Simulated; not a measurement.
# Tl3Pr, PBE: a self-consistent calculation at fixed positions

Program: an electronic-structure code (development build), plane waves with its own PAW datasets. The cell matches entry 1537772 of the Crystallography Open Database, at 1.048 times its volume per atom.

## Input

Lengths are in Å, energies in eV and positions fractional. Keys for the starting density, mixing and convergence are left out.

```yaml
crystal:
  lattice:
    - [4.82672, 0.0, 0.0]
    - [0.0, 4.82672, 0.0]
    - [0.0, 0.0, 4.82672]
  atoms:
    - { symbol: Tl, position: [0.0, 0.5, 0.5] }
    - { symbol: Tl, position: [0.5, 0.0, 0.5] }
    - { symbol: Tl, position: [0.5, 0.5, 0.0] }
    - { symbol: Pr, position: [0.0, 0.0, 0.0] }
kpoints:
  mp_grid: { grid: [4, 4, 4], shift: [0.0, 0.0, 0.0] }
magnetization:
  spin_polarized: false
scf:
  occupations: { method: fermi_dirac }
  lower_state_search: "off"
hamiltonian:
  pseudopotentials: { kind: paw }
  xc: pbe
basis:
  ecutwfc: 420
```

## Result

- Free energy: -41267.6532 eV per cell, -10316.9133 eV per atom (its zero depends on the PAW datasets)
- Energy extrapolated to zero smearing: -41267.3946 eV per cell
- Valence electrons: 52
- k-points at the start of the run: 10
- Spin: not polarised

Electrons near each atom are the smooth valence density's integral over a sphere (radii in Å: Tl 1.40, Pr 1.40). The spheres may overlap, only waves up to 11 Å⁻¹ are summed, and the values aren't ionic charges.

| Atom | Electrons |
|---|---|
| Tl 1 | 11.31 |
| Tl 2 | 11.31 |
| Tl 3 | 11.31 |
| Pr 4 | 10.40 |

Long-wave Fourier components of the smooth valence density, as its integral over the cell times exp(-iG·r), in electrons:

| h k l | d, Å | Re | Im |
|---|---|---|---|
| 0 0 1 | 4.827 | -0.92 | 0.00 |
| 0 1 0 | 4.827 | -0.92 | 0.00 |
| 1 0 0 | 4.827 | -0.92 | 0.00 |
| 0 1 1 | 3.413 | -1.34 | 0.00 |
| 0 1 -1 | 3.413 | -1.34 | 0.00 |
| 1 0 1 | 3.413 | -1.34 | 0.00 |
| 1 0 -1 | 3.413 | -1.34 | 0.00 |
| 1 1 0 | 3.413 | -1.34 | 0.00 |
| 1 -1 0 | 3.413 | -1.34 | 0.00 |
| 1 1 1 | 2.787 | 23.9 | 0.00 |
| 1 1 -1 | 2.787 | 23.9 | 0.00 |
| 1 -1 1 | 2.787 | 23.9 | 0.00 |
| 1 -1 -1 | 2.787 | 23.9 | 0.00 |
| 0 0 2 | 2.413 | 19.5 | 0.00 |

This state isn't known to be the ground state.
